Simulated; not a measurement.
# O8As2H4Cs2, PBE: a self-consistent calculation at fixed positions

Program: an electronic-structure code (development build), plane waves with its own PAW datasets. The cell is a known structure type with other elements put in, at an estimated volume. It was generated, and needn't be a real material.

## Input

Lengths are in Å, energies in eV and positions fractional. Keys for the starting density, mixing and convergence are left out.

```yaml
crystal:
  lattice:
    - [0.0, 5.463151, 3.707285]
    - [0.0, -5.463151, 3.707285]
    - [5.528676, 0.0, -3.707285]
  atoms:
    - { symbol: O, position: [0.2758, 0.0476, 0.0566] }
    - { symbol: O, position: [0.991, 0.2192, 0.9434] }
    - { symbol: O, position: [0.9692, 0.241, 0.4434] }
    - { symbol: O, position: [0.7976, 0.5258, 0.5566] }
    - { symbol: As, position: [0.0, 0.0, 0.0] }
    - { symbol: As, position: [0.75, 0.25, 0.5] }
    - { symbol: H, position: [0.2784, 0.915, 0.9128] }
    - { symbol: H, position: [0.0022, 0.3656, 0.0872] }
    - { symbol: H, position: [0.1156, 0.2522, 0.5872] }
    - { symbol: H, position: [0.665, 0.5284, 0.4128] }
    - { symbol: Cs, position: [0.5165, 0.5165, 0.0] }
    - { symbol: Cs, position: [0.2665, 0.7665, 0.5] }
    - { symbol: O, position: [0.9748, 0.0312, 0.2292] }
    - { symbol: O, position: [0.802, 0.7456, 0.7708] }
    - { symbol: O, position: [0.4956, 0.052, 0.2708] }
    - { symbol: O, position: [0.7812, 0.2248, 0.7292] }
kpoints:
  mp_grid: { grid: [4, 4, 3], shift: [0.5, 0.5, 0.0] }
magnetization:
  spin_polarized: false
scf:
  occupations: { method: methfessel_paxton, width: 0.0493 }
  lower_state_search: "off"
hamiltonian:
  pseudopotentials: { kind: paw }
  xc: pbe
basis:
  ecutwfc: 420
```

## Result

- Free energy: -25634.9870 eV per cell, -1602.1867 eV per atom (its zero depends on the PAW datasets)
- Energy extrapolated to zero smearing: -25634.9870 eV per cell
- Valence electrons: 100
- k-points at the start of the run: 16
- Spin: not polarised

Electrons near each atom are the smooth valence density's integral over a sphere (radii in Å: O 0.95, As 1.40, H 0.66, Cs 1.40). The spheres may overlap, only waves up to 11 Å⁻¹ are summed, and the values aren't ionic charges.

| Atom | Electrons |
|---|---|
| O 1 | 6.01 |
| O 2 | 6.01 |
| O 3 | 6.01 |
| O 4 | 6.01 |
| As 5 | 18.81 |
| As 6 | 18.81 |
| H 7 | 0.80 |
| H 8 | 0.80 |
| H 9 | 0.80 |
| H 10 | 0.80 |
| Cs 11 | 6.71 |
| Cs 12 | 6.71 |
| O 13 | 6.03 |
| O 14 | 6.03 |
| O 15 | 6.03 |
| O 16 | 6.03 |

Long-wave Fourier components of the smooth valence density, as its integral over the cell times exp(-iG·r), in electrons:

| h k l | d, Å | Re | Im |
|---|---|---|---|
| 0 1 0 | 5.365 | 19.6 | -21.3 |
| 0 1 -1 | 5.365 | 21.3 | 19.6 |
| 1 0 0 | 5.365 | 21.3 | 19.6 |
| 1 0 -1 | 5.365 | 19.6 | -21.3 |
| 1 -1 1 | 3.886 | 35.7 | 0.00 |
| 1 -1 -1 | 3.886 | 35.7 | 0.00 |
| 0 1 1 | 3.159 | 12.8 | -3.79 |
| 0 1 -2 | 3.159 | -3.79 | -12.8 |
| 1 0 1 | 3.159 | -3.79 | -12.8 |
| 1 0 -2 | 3.159 | 12.8 | -3.79 |
| 1 -2 0 | 3.135 | -5.50 | -14.7 |
| 1 -2 1 | 3.135 | 14.7 | -5.50 |
| 2 -1 0 | 3.135 | 14.7 | 5.50 |
| 2 -1 -1 | 3.135 | -5.50 | 14.7 |

This state isn't known to be the ground state.
